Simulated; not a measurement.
# CrCl2, PBE: a self-consistent calculation at fixed positions

Program: an electronic-structure code (development build), plane waves with its own PAW datasets. The cell is a known structure type with other elements put in, at an estimated volume. It was generated, and needn't be a real material.

## Input

Lengths are in Å, energies in eV and positions fractional. Keys for the starting density, mixing and convergence are left out.

```yaml
crystal:
  lattice:
    - [1.81032442, 3.13557215, 0.0]
    - [-1.81032442, 3.13557215, 0.0]
    - [0.0, 0.0, 5.86343866]
  atoms:
    - { symbol: Cr, position: [0.0, 0.0, 0.0], spin: 3, spin_axis: [1.0, 0.0, 0.0] }
    - { symbol: Cl, position: [0.3333, 0.3334, 0.25] }
    - { symbol: Cl, position: [0.6667, 0.6666, 0.75] }
kpoints:
  mp_grid: { grid: [6, 6, 3], shift: [0.0, 0.0, 0.0] }
magnetization:
  noncollinear: true
  spin_orbit: false
  spin_spiral: { q: [0.5, 0.0, 0.0] }
scf:
  occupations: { method: fermi_dirac, width: 0.1182 }
hamiltonian:
  pseudopotentials: { kind: paw }
  xc: pbe
basis:
  ecutwfc: 420
```

## Result

- Free energy: -5539.3874 eV per cell, -1846.4625 eV per atom (its zero depends on the PAW datasets)
- Energy extrapolated to zero smearing: -5539.3138 eV per cell
- Valence electrons: 28
- k-points at the start of the run: 56
- Spin: spinor wavefunctions

Electrons near each atom are the smooth valence density's integral over a sphere (radii in Å: Cr 1.40, Cl 1.28). The spheres may overlap, only waves up to 11 Å⁻¹ are summed, and the values aren't ionic charges. The spin moments are the program's own, under a smooth weight round each atom that overlaps its neighbours', so an atom can show some of a neighbour's spin and they needn't add up to the total. Each is in the spiral's frame at its atom.

| Atom | Electrons | Spin moment (x, y, z), μB |
|---|---|---|
| Cr 1 | 12.91 | 3.31, 0.00, 0.00 |
| Cl 2 | 6.22 | 0.01, -0.02, 0.00 |
| Cl 3 | 6.22 | 0.01, 0.02, 0.00 |

Long-wave Fourier components of the smooth valence density, as the integral over the cell of the density times exp(-iG·r), in electrons:

| h k l | d, Å | Re | Im |
|---|---|---|---|
| 0 0 1 | 5.863 | 12.2 | 0.00 |
| 0 1 0 | 3.136 | 5.88 | 0.00 |
| 1 0 0 | 3.136 | 5.89 | 0.00 |
| 1 1 0 | 3.136 | 5.88 | 0.00 |
| 0 0 2 | 2.932 | 2.48 | 0.00 |
| 0 1 1 | 2.765 | 3.50 | 0.00 |
| 0 1 -1 | 2.765 | 14.2 | 0.00 |
| 1 0 1 | 2.765 | 3.50 | 0.00 |
| 1 0 -1 | 2.765 | 14.2 | 0.00 |
| 1 1 1 | 2.765 | 14.2 | 0.00 |
| 1 1 -1 | 2.765 | 3.49 | 0.00 |
| 0 1 2 | 2.142 | 8.86 | 0.00 |
| 0 1 -2 | 2.142 | 9.03 | 0.00 |
| 1 0 2 | 2.142 | 8.87 | 0.00 |

This state isn't known to be the ground state.
